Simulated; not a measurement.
# Cs3In2O6, r2SCAN: a self-consistent calculation at fixed positions

Program: an electronic-structure code (development build), plane waves with its own PAW datasets. The cell is a known structure type with other elements put in, at an estimated volume. It was generated, and needn't be a real material.

## Input

Lengths are in Å, energies in eV and positions fractional. Keys for the starting density, mixing and convergence are left out.

```yaml
crystal:
  lattice:
    - [0.0, 4.349897, 0.0]
    - [4.349897, 0.0, 0.0]
    - [2.174949, 2.174949, -11.251631]
  atoms:
    - { symbol: Cs, position: [0.5, 0.5, 0.0] }
    - { symbol: In, position: [0.10234, 0.10234, 0.79532] }
    - { symbol: In, position: [0.89766, 0.89766, 0.20468] }
    - { symbol: O, position: [0.1976, 0.1976, 0.6048] }
    - { symbol: O, position: [0.8024, 0.8024, 0.3952] }
    - { symbol: Cs, position: [0.68335, 0.68335, 0.6333] }
    - { symbol: Cs, position: [0.31665, 0.31665, 0.3667] }
    - { symbol: O, position: [0.0833, 0.5833, 0.8334] }
    - { symbol: O, position: [0.5833, 0.0833, 0.8334] }
    - { symbol: O, position: [0.9167, 0.4167, 0.1666] }
    - { symbol: O, position: [0.4167, 0.9167, 0.1666] }
kpoints:
  mp_grid: { grid: [4, 4, 2], shift: [0.0, 0.0, 0.0] }
magnetization:
  spin_polarized: false
scf:
  occupations: { method: methfessel_paxton, width: 0.0221 }
  lower_state_search: "off"
hamiltonian:
  pseudopotentials: { kind: paw }
  xc: r2scan
basis:
  ecutwfc: 500
```

## Result

- Free energy: -31687.7130 eV per cell, -2880.7012 eV per atom (its zero depends on the PAW datasets)
- Energy extrapolated to zero smearing: -31687.7126 eV per cell
- Valence electrons: 89
- k-points at the start of the run: 14
- Spin: not polarised

Electrons near each atom are the smooth valence density's integral over a sphere (radii in Å: Cs 1.40, In 1.40, O 0.95). The spheres may overlap, only waves up to 11 Å⁻¹ are summed, and the values aren't ionic charges.

| Atom | Electrons |
|---|---|
| Cs 1 | 6.74 |
| In 2 | 11.42 |
| In 3 | 11.42 |
| O 4 | 5.48 |
| O 5 | 5.48 |
| Cs 6 | 6.71 |
| Cs 7 | 6.71 |
| O 8 | 5.54 |
| O 9 | 5.54 |
| O 10 | 5.54 |
| O 11 | 5.54 |

Long-wave Fourier components of the smooth valence density, as its integral over the cell times exp(-iG·r), in electrons:

| h k l | d, Å | Re | Im |
|---|---|---|---|
| 0 0 1 | 11.252 | 6.59 | 0.00 |
| 0 0 2 | 5.626 | -21.4 | 0.00 |
| 0 1 0 | 4.271 | 9.20 | 0.00 |
| 0 1 1 | 4.271 | 9.20 | 0.00 |
| 1 0 0 | 4.271 | 9.20 | 0.00 |
| 1 0 1 | 4.271 | 9.20 | 0.00 |
| 0 1 2 | 3.763 | -10.9 | 0.00 |
| 1 0 2 | 3.763 | -10.9 | 0.00 |
| 0 1 -1 | 3.763 | -10.9 | 0.00 |
| 1 0 -1 | 3.763 | -10.9 | 0.00 |
| 0 0 3 | 3.751 | -18.2 | 0.00 |
| 0 1 3 | 3.128 | -15.1 | 0.00 |
| 0 1 -2 | 3.128 | -15.1 | 0.00 |
| 1 0 3 | 3.128 | -15.1 | 0.00 |

This state isn't known to be the ground state.
